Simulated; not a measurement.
# Li8Ge7Ga8, a composed functional: a self-consistent calculation at fixed positions

Program: an electronic-structure code (development build), plane waves with its own PAW datasets. The cell is a crystal's, with a point defect. It was generated, and needn't be a real material.

## Input

Lengths are in Å, energies in eV and positions fractional. Keys for the starting density, mixing and convergence are left out.

```yaml
crystal:
  lattice:
    - [-0.031394, 6.139828, 6.145792]
    - [9.189113, -3.080408, -0.036598]
    - [6.108008, 6.106612, 0.001821]
  atoms:
    - { symbol: Li, position: [0.478243, 0.229486, 0.110613] }
    - { symbol: Li, position: [0.484401, 0.235967, 0.633508] }
    - { symbol: Li, position: [0.025698, 0.781729, 0.347536] }
    - { symbol: Li, position: [0.969349, 0.727494, 0.903424] }
    - { symbol: Li, position: [0.98098, 0.257023, 0.11243] }
    - { symbol: Li, position: [0.980111, 0.221545, 0.621117] }
    - { symbol: Li, position: [0.482783, 0.737654, 0.395674] }
    - { symbol: Li, position: [0.497532, 0.745737, 0.862231] }
    - { symbol: Ge, position: [0.994514, 0.993138, 0.995459] }
    - { symbol: Ge, position: [0.00217, 0.988583, 0.50211] }
    - { symbol: Ge, position: [0.539302, 0.532511, 0.187573] }
    - { symbol: Ge, position: [0.483461, 0.984976, 0.010057] }
    - { symbol: Ge, position: [0.509921, 0.986005, 0.49346] }
    - { symbol: Ge, position: [0.003315, 0.488735, 0.25249] }
    - { symbol: Ge, position: [0.002116, 0.517832, 0.749921] }
    - { symbol: Ga, position: [0.269398, 0.145243, 0.047736] }
    - { symbol: Ga, position: [0.229987, 0.129604, 0.586835] }
    - { symbol: Ga, position: [0.73241, 0.622825, 0.333717] }
    - { symbol: Ga, position: [0.755287, 0.633323, 0.798246] }
    - { symbol: Ga, position: [0.74278, 0.132854, 0.052775] }
    - { symbol: Ga, position: [0.756145, 0.135018, 0.541833] }
    - { symbol: Ga, position: [0.283176, 0.644648, 0.296109] }
    - { symbol: Ga, position: [0.265925, 0.630225, 0.785239] }
kpoints:
  mp_grid: { grid: [3, 3, 3], shift: [0.0, 0.5, 0.0] }
magnetization:
  spin_polarized: false
scf:
  occupations: { method: methfessel_paxton, width: 0.054 }
  lower_state_search: "off"
hamiltonian:
  pseudopotentials: { kind: paw }
  xc: { exchange: { pbe: 0.5, rpbe: 0.5 }, correlation: lyp }
basis:
  ecutwfc: 420
```

## Result

- Free energy: -62016.0367 eV per cell, -2696.3494 eV per atom (its zero depends on the PAW datasets)
- Energy extrapolated to zero smearing: -62016.0367 eV per cell
- Valence electrons: 226
- k-points at the start of the run: 14
- Spin: not polarised

Electrons near each atom are the smooth valence density's integral over a sphere (radii in Å: Li 1.40, Ge 1.40, Ga 1.40). The spheres may overlap, only waves up to 11 Å⁻¹ are summed, and the values aren't ionic charges.

| Atom | Electrons |
|---|---|
| Li 1 | 2.77 |
| Li 2 | 2.69 |
| Li 3 | 2.67 |
| Li 4 | 2.73 |
| Li 5 | 2.69 |
| Li 6 | 2.70 |
| Li 7 | 2.82 |
| Li 8 | 2.68 |
| Ge 9 | 12.89 |
| Ge 10 | 12.88 |
| Ge 11 | 12.90 |
| Ge 12 | 12.93 |
| Ge 13 | 12.88 |
| Ge 14 | 12.79 |
| Ge 15 | 12.90 |
| Ga 16 | 12.00 |
| Ga 17 | 12.02 |
| Ga 18 | 11.89 |
| Ga 19 | 12.16 |
| Ga 20 | 12.06 |
| Ga 21 | 12.12 |
| Ga 22 | 12.08 |
| Ga 23 | 12.07 |

Long-wave Fourier components of the smooth valence density, as its integral over the cell times exp(-iG·r), in electrons:

| h k l | d, Å | Re | Im |
|---|---|---|---|
| 1 0 1 | 7.382 | -1.89 | 13.8 |
| 0 1 1 | 7.382 | -2.14 | 8.09 |
| 1 -1 0 | 7.109 | -10.1 | 2.57 |
| 0 1 0 | 7.051 | 13.3 | 6.36 |
| 1 0 0 | 6.126 | 8.41 | 2.55 |
| 1 1 1 | 5.606 | -7.33 | -11.6 |
| 0 0 1 | 5.603 | 2.96 | -8.97 |
| 0 2 1 | 4.710 | 6.56 | -10.4 |
| 1 -1 1 | 4.709 | 6.14 | -9.97 |
| 1 -2 0 | 4.338 | 11.5 | -1.61 |
| 1 1 2 | 4.319 | 12.0 | -0.47 |
| 2 -1 1 | 4.155 | -1.39 | 16.3 |
| 1 -2 -1 | 4.155 | 4.51 | -17.3 |
| 2 0 1 | 4.147 | 0.70 | -5.96 |

This state isn't known to be the ground state.
